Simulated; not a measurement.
# BeCo, a composed functional +U: a self-consistent calculation at fixed positions

Program: an electronic-structure code (development build), plane waves with its own PAW datasets. The cell is a slab in vacuum. It was generated, and needn't be a real material.

## Input

Lengths are in Å, energies in eV and positions fractional. Keys for the starting density, mixing and convergence are left out.

```yaml
crystal:
  lattice:
    - [2.709038, 0.0, 0.0]
    - [-0.022568, 2.720192, 0.0]
    - [0.0, 0.0, 14.251794]
  atoms:
    - { symbol: Be, position: [0.968834, 0.99652, 0.150778] }
    - { symbol: Co, position: [0.502668, 0.544304, 0.034075], spin: 3.0 }
kpoints:
  mp_grid: { grid: [7, 7, 1], shift: [0.0, 0.0, 0.0] }
magnetization:
  spin_polarized: true
scf:
  occupations: { method: fermi_dirac }
hamiltonian:
  pseudopotentials: { kind: paw }
  xc: { exchange: { rpbe: 0.81, b88: 0.19 }, correlation: vwn5 }
  hubbard:
    projectors: all-electron-ortho-atomic
    sites: [{ species: Co, l: d, u_eff: 2.35 }]
basis:
  ecutwfc: 420
```

## Result

- Free energy: -5255.0138 eV per cell, -2627.5069 eV per atom (its zero depends on the PAW datasets)
- Energy extrapolated to zero smearing: -5254.9990 eV per cell
- Valence electrons: 19
- k-points at the start of the run: 25
- Spin: collinear
- Total spin moment of the cell: about 1.8 μB

Electrons near each atom are the smooth valence density's integral over a sphere (radii in Å: Be 1.31, Co 1.39). The spheres may overlap, only waves up to 11 Å⁻¹ are summed, and the values aren't ionic charges. The spin moments are the program's own, from other spheres that don't overlap.

| Atom | Electrons | Spin moment, μB |
|---|---|---|
| Be 1 | 1.46 | -0.06 |
| Co 2 | 16.22 | 1.83 |

Eigenvalues of the Hubbard occupation matrices (spin up; spin down):

- Co 2 3d: 0.96 0.97 0.97 0.99 0.99; 0.09 0.12 0.88 0.94 0.94

Long-wave Fourier components of the smooth valence density, as its integral over the cell times exp(-iG·r), in electrons:

| h k l | d, Å | Re | Im |
|---|---|---|---|
| 0 0 1 | 14.252 | 17.4 | -5.08 |
| 0 0 2 | 7.126 | 14.0 | -8.15 |
| 0 0 3 | 4.751 | 10.8 | -9.34 |
| 0 0 4 | 3.563 | 8.20 | -9.92 |
| 0 0 5 | 2.850 | 5.77 | -10.4 |
| 0 1 0 | 2.720 | -11.1 | 3.29 |
| 1 0 0 | 2.709 | -11.6 | 0.27 |
| 0 1 1 | 2.672 | -10.1 | 5.41 |
| 0 1 -1 | 2.672 | -11.6 | 0.93 |
| 1 0 1 | 2.661 | -11.2 | 2.58 |
| 1 0 -1 | 2.661 | -11.4 | -2.11 |
| 0 1 2 | 2.541 | -8.63 | 7.24 |
| 0 1 -2 | 2.541 | -11.3 | -1.54 |
| 1 0 2 | 2.532 | -10.2 | 4.75 |

This state isn't known to be the ground state.
